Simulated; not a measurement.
# Mo2Eu4, PBE: a self-consistent calculation at fixed positions

Program: an electronic-structure code (development build), plane waves with its own PAW datasets. The cell is a known structure type with other elements put in, at an estimated volume. It was generated, and needn't be a real material.

## Input

Lengths are in Å, energies in eV and positions fractional. Keys for the starting density, mixing and convergence are left out.

```yaml
crystal:
  lattice:
    - [6.794903, 0.0, 0.0]
    - [0.0, 6.794903, 0.0]
    - [0.0, 0.0, 3.94408]
  atoms:
    - { symbol: Mo, position: [0.0, 0.0, 0.0] }
    - { symbol: Mo, position: [0.5, 0.5, 0.5] }
    - { symbol: Eu, position: [0.3018, 0.3018, 0.0] }
    - { symbol: Eu, position: [0.1982, 0.8018, 0.5] }
    - { symbol: Eu, position: [0.6982, 0.6982, 0.0] }
    - { symbol: Eu, position: [0.8018, 0.1982, 0.5] }
kpoints:
  mp_grid: { grid: [3, 3, 5], shift: [0.0, 0.0, 0.0] }
magnetization:
  spin_polarized: false
scf:
  occupations: { method: fermi_dirac, width: 0.061 }
  lower_state_search: "off"
hamiltonian:
  pseudopotentials: { kind: paw }
  xc: pbe
basis:
  ecutwfc: 420
```

## Result

- Free energy: -44946.8826 eV per cell, -7491.1471 eV per atom (its zero depends on the PAW datasets)
- Energy extrapolated to zero smearing: -44946.2105 eV per cell
- Valence electrons: 96
- k-points at the start of the run: 9
- Spin: not polarised

Electrons near each atom are the smooth valence density's integral over a sphere (radii in Å: Mo 1.40, Eu 1.40). The spheres may overlap, only waves up to 11 Å⁻¹ are summed, and the values aren't ionic charges.

| Atom | Electrons |
|---|---|
| Mo 1 | 12.86 |
| Mo 2 | 12.86 |
| Eu 3 | 14.91 |
| Eu 4 | 14.91 |
| Eu 5 | 14.91 |
| Eu 6 | 14.91 |

Long-wave Fourier components of the smooth valence density, as its integral over the cell times exp(-iG·r), in electrons:

| h k l | d, Å | Re | Im |
|---|---|---|---|
| 1 1 0 | 4.805 | 27.5 | 0.00 |
| 1 -1 0 | 4.805 | 27.5 | 0.00 |
| 0 1 1 | 3.411 | 3.89 | 0.00 |
| 0 1 -1 | 3.411 | 3.89 | 0.00 |
| 1 0 1 | 3.411 | 3.89 | 0.00 |
| 1 0 -1 | 3.411 | 3.89 | 0.00 |
| 0 2 0 | 3.397 | -16.4 | 0.00 |
| 2 0 0 | 3.397 | -16.4 | 0.00 |
| 1 1 1 | 3.049 | -34.9 | 0.00 |
| 1 1 -1 | 3.049 | -34.9 | 0.00 |
| 1 -1 1 | 3.049 | 34.9 | 0.00 |
| 1 -1 -1 | 3.049 | 34.9 | 0.00 |
| 1 2 0 | 3.039 | 22.3 | 0.00 |
| 1 -2 0 | 3.039 | -22.3 | 0.00 |

This state isn't known to be the ground state.
